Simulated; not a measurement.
# Cs2PdBr4, PBE with spin-orbit coupling: a self-consistent calculation at fixed positions

Program: an electronic-structure code (development build), plane waves with its own PAW datasets. The cell is a known structure type with other elements put in, at an estimated volume. It was generated, and needn't be a real material.

## Input

Lengths are in Å, energies in eV and positions fractional. Keys for the starting density, mixing and convergence are left out.

```yaml
crystal:
  lattice:
    - [7.739573, 0.0, 0.0]
    - [0.0, 7.739573, 0.0]
    - [0.0, 0.0, 4.883493]
  atoms:
    - { symbol: Cs, position: [0.0, 0.5, 0.5] }
    - { symbol: Cs, position: [0.5, 0.0, 0.5] }
    - { symbol: Pd, position: [0.0, 0.0, 0.0] }
    - { symbol: Br, position: [0.221, 0.221, 0.0] }
    - { symbol: Br, position: [0.779, 0.221, 0.0] }
    - { symbol: Br, position: [0.779, 0.779, 0.0] }
    - { symbol: Br, position: [0.221, 0.779, 0.0] }
kpoints:
  mp_grid: { grid: [3, 3, 4], shift: [0.0, 0.0, 0.0] }
magnetization:
  noncollinear: true
  spin_orbit: true
scf:
  occupations: { method: fermi_dirac }
hamiltonian:
  pseudopotentials: { kind: paw_fr }
  xc: pbe
basis:
  ecutwfc: 420
```

## Result

- Free energy: -29467.6789 eV per cell, -4209.6684 eV per atom (its zero depends on the PAW datasets)
- Energy extrapolated to zero smearing: -29467.6786 eV per cell
- Valence electrons: 64
- k-points at the start of the run: 9
- Spin: spinor wavefunctions, with every site's spin moment under 0.01 μB

Electrons near each atom are the smooth valence density's integral over a sphere (radii in Å: Cs 1.40, Pd 1.40, Br 1.40). The spheres may overlap, only waves up to 11 Å⁻¹ are summed, and the values aren't ionic charges.

| Atom | Electrons |
|---|---|
| Cs 1 | 6.69 |
| Cs 2 | 6.69 |
| Pd 3 | 17.39 |
| Br 4 | 6.13 |
| Br 5 | 6.13 |
| Br 6 | 6.13 |
| Br 7 | 6.13 |

Long-wave Fourier components of the smooth valence density, as the integral over the cell of the density times exp(-iG·r), in electrons:

| h k l | d, Å | Re | Im |
|---|---|---|---|
| 0 1 0 | 7.740 | 21.3 | 0.00 |
| 1 0 0 | 7.740 | 21.3 | 0.00 |
| 1 1 0 | 5.473 | 3.81 | 0.00 |
| 1 -1 0 | 5.473 | 3.81 | 0.00 |
| 0 0 1 | 4.883 | 24.0 | 0.00 |
| 0 1 1 | 4.130 | 17.2 | 0.00 |
| 0 1 -1 | 4.130 | 17.2 | 0.00 |
| 1 0 1 | 4.130 | 17.2 | 0.00 |
| 1 0 -1 | 4.130 | 17.2 | 0.00 |
| 0 2 0 | 3.870 | 7.07 | 0.00 |
| 2 0 0 | 3.870 | 7.07 | 0.00 |
| 1 1 1 | 3.644 | 21.9 | 0.00 |
| 1 1 -1 | 3.644 | 21.9 | 0.00 |
| 1 -1 1 | 3.644 | 21.9 | 0.00 |

This state isn't known to be the ground state.
